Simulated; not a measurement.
# O2LiCr, PBE: a self-consistent calculation at fixed positions

Program: an electronic-structure code (development build), plane waves with its own PAW datasets. The cell matches entry 1532839 of the Crystallography Open Database, at 1.034 times its volume per atom.

## Input

Lengths are in Å, energies in eV and positions fractional. Keys for the starting density, mixing and convergence are left out.

```yaml
crystal:
  lattice:
    - [2.933754, 0.0, 0.0]
    - [-1.466877, 2.540706, 0.0]
    - [0.0, -1.693801, 4.864682]
  atoms:
    - { symbol: O, position: [0.2416, 0.4832, 0.7248] }
    - { symbol: O, position: [0.7584, 0.5168, 0.2752] }
    - { symbol: Li, position: [0.0, 0.0, 0.0] }
    - { symbol: Cr, position: [0.5, 0.0, 0.5] }
kpoints:
  mp_grid: { grid: [7, 7, 4], shift: [0.0, 0.5, 0.5] }
magnetization:
  spin_polarized: false
scf:
  occupations: { method: fermi_dirac }
  lower_state_search: "off"
hamiltonian:
  pseudopotentials: { kind: paw }
  xc: pbe
basis:
  ecutwfc: 420
```

## Result

- Free energy: -4719.5088 eV per cell, -1179.8772 eV per atom (its zero depends on the PAW datasets)
- Energy extrapolated to zero smearing: -4719.4426 eV per cell
- Valence electrons: 29
- k-points at the start of the run: 56
- Spin: not polarised

Electrons near each atom are the smooth valence density's integral over a sphere (radii in Å: O 0.95, Li 1.40, Cr 1.40). The spheres may overlap, only waves up to 11 Å⁻¹ are summed, and the values aren't ionic charges.

| Atom | Electrons |
|---|---|
| O 1 | 5.71 |
| O 2 | 5.71 |
| Li 3 | 3.17 |
| Cr 4 | 14.07 |

Long-wave Fourier components of the smooth valence density, as its integral over the cell times exp(-iG·r), in electrons:

| h k l | d, Å | Re | Im |
|---|---|---|---|
| 0 0 1 | 4.865 | -11.0 | 0.00 |
| 0 1 -1 | 2.503 | -6.08 | 0.00 |
| 1 0 0 | 2.503 | -6.08 | 0.00 |
| 1 -1 0 | 2.503 | -6.08 | 0.00 |
| 0 0 2 | 2.432 | 2.39 | 0.00 |
| 0 1 0 | 2.399 | 2.10 | 0.00 |
| 1 0 -1 | 2.399 | 2.10 | 0.00 |
| 1 -1 1 | 2.399 | 2.10 | 0.00 |
| 0 1 -2 | 2.085 | 14.7 | 0.00 |
| 1 0 1 | 2.085 | 14.7 | 0.00 |
| 1 -1 -1 | 2.085 | 14.7 | 0.00 |
| 0 1 1 | 1.916 | -3.40 | 0.00 |
| 1 0 -2 | 1.916 | -3.40 | 0.00 |
| 1 -1 2 | 1.916 | -3.40 | 0.00 |

This state isn't known to be the ground state.
